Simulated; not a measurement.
# F6AlRb2, r2SCAN: a self-consistent calculation at fixed positions

Program: an electronic-structure code (development build), plane waves with its own PAW datasets. The cell is a known structure type with other elements put in, then strained and with its atoms displaced. It was generated, and needn't be a real material.

## Input

Lengths are in Å, energies in eV and positions fractional. Keys for the starting density, mixing and convergence are left out.

```yaml
crystal:
  lattice:
    - [0.091574, 4.464468, 4.463716]
    - [4.425213, 0.109175, 4.446115]
    - [4.377154, 4.398808, 0.157234]
  atoms:
    - { symbol: F, position: [0.801297, 0.223932, 0.177038] }
    - { symbol: F, position: [0.220768, 0.804181, 0.22942] }
    - { symbol: F, position: [0.214653, 0.797496, 0.787774] }
    - { symbol: F, position: [0.781359, 0.239819, 0.771796] }
    - { symbol: F, position: [0.214753, 0.160518, 0.81236] }
    - { symbol: F, position: [0.762419, 0.78133, 0.212934] }
    - { symbol: Al, position: [0.071471, 0.958271, 0.966325] }
    - { symbol: Rb, position: [0.254628, 0.252787, 0.235729] }
    - { symbol: Rb, position: [0.746841, 0.776203, 0.730988] }
kpoints:
  mp_grid: { grid: [4, 4, 4], shift: [0.5, 0.5, 0.5] }
magnetization:
  spin_polarized: false
scf:
  occupations: { method: cold, width: 0.0949 }
  lower_state_search: "off"
hamiltonian:
  pseudopotentials: { kind: paw }
  xc: r2scan
basis:
  ecutwfc: 500
```

## Result

- Free energy: -11962.1291 eV per cell, -1329.1255 eV per atom (its zero depends on the PAW datasets)
- Energy extrapolated to zero smearing: -11962.1303 eV per cell
- Valence electrons: 63
- k-points at the start of the run: 32
- Spin: not polarised

Electrons near each atom are the smooth valence density's integral over a sphere (radii in Å: F 0.96, Al 1.40, Rb 1.40). The spheres may overlap, only waves up to 11 Å⁻¹ are summed, and the values aren't ionic charges.

| Atom | Electrons |
|---|---|
| F 1 | 6.60 |
| F 2 | 6.71 |
| F 3 | 6.89 |
| F 4 | 6.59 |
| F 5 | 6.87 |
| F 6 | 6.61 |
| Al 7 | 6.11 |
| Rb 8 | 7.44 |
| Rb 9 | 7.45 |

Long-wave Fourier components of the smooth valence density, as its integral over the cell times exp(-iG·r), in electrons:

| h k l | d, Å | Re | Im |
|---|---|---|---|
| 1 1 1 | 5.183 | 9.24 | 0.22 |
| 1 0 0 | 5.040 | 8.77 | -0.73 |
| 0 1 0 | 5.014 | 12.6 | 0.63 |
| 0 0 1 | 4.941 | 11.2 | 0.45 |
| 1 0 1 | 4.374 | 2.41 | -0.67 |
| 1 1 0 | 4.372 | 3.76 | -5.22 |
| 0 1 1 | 4.354 | 3.68 | -0.56 |
| 2 1 1 | 3.156 | -0.26 | -1.83 |
| 1 2 1 | 3.135 | 1.59 | -6.36 |
| 1 1 2 | 3.100 | 0.64 | 2.96 |
| 1 -1 0 | 3.072 | -0.26 | -2.40 |
| 1 0 -1 | 3.037 | 1.03 | -1.42 |
| 0 1 -1 | 3.033 | 0.97 | -4.45 |
| 2 2 1 | 2.691 | -1.88 | -3.66 |

This state isn't known to be the ground state.
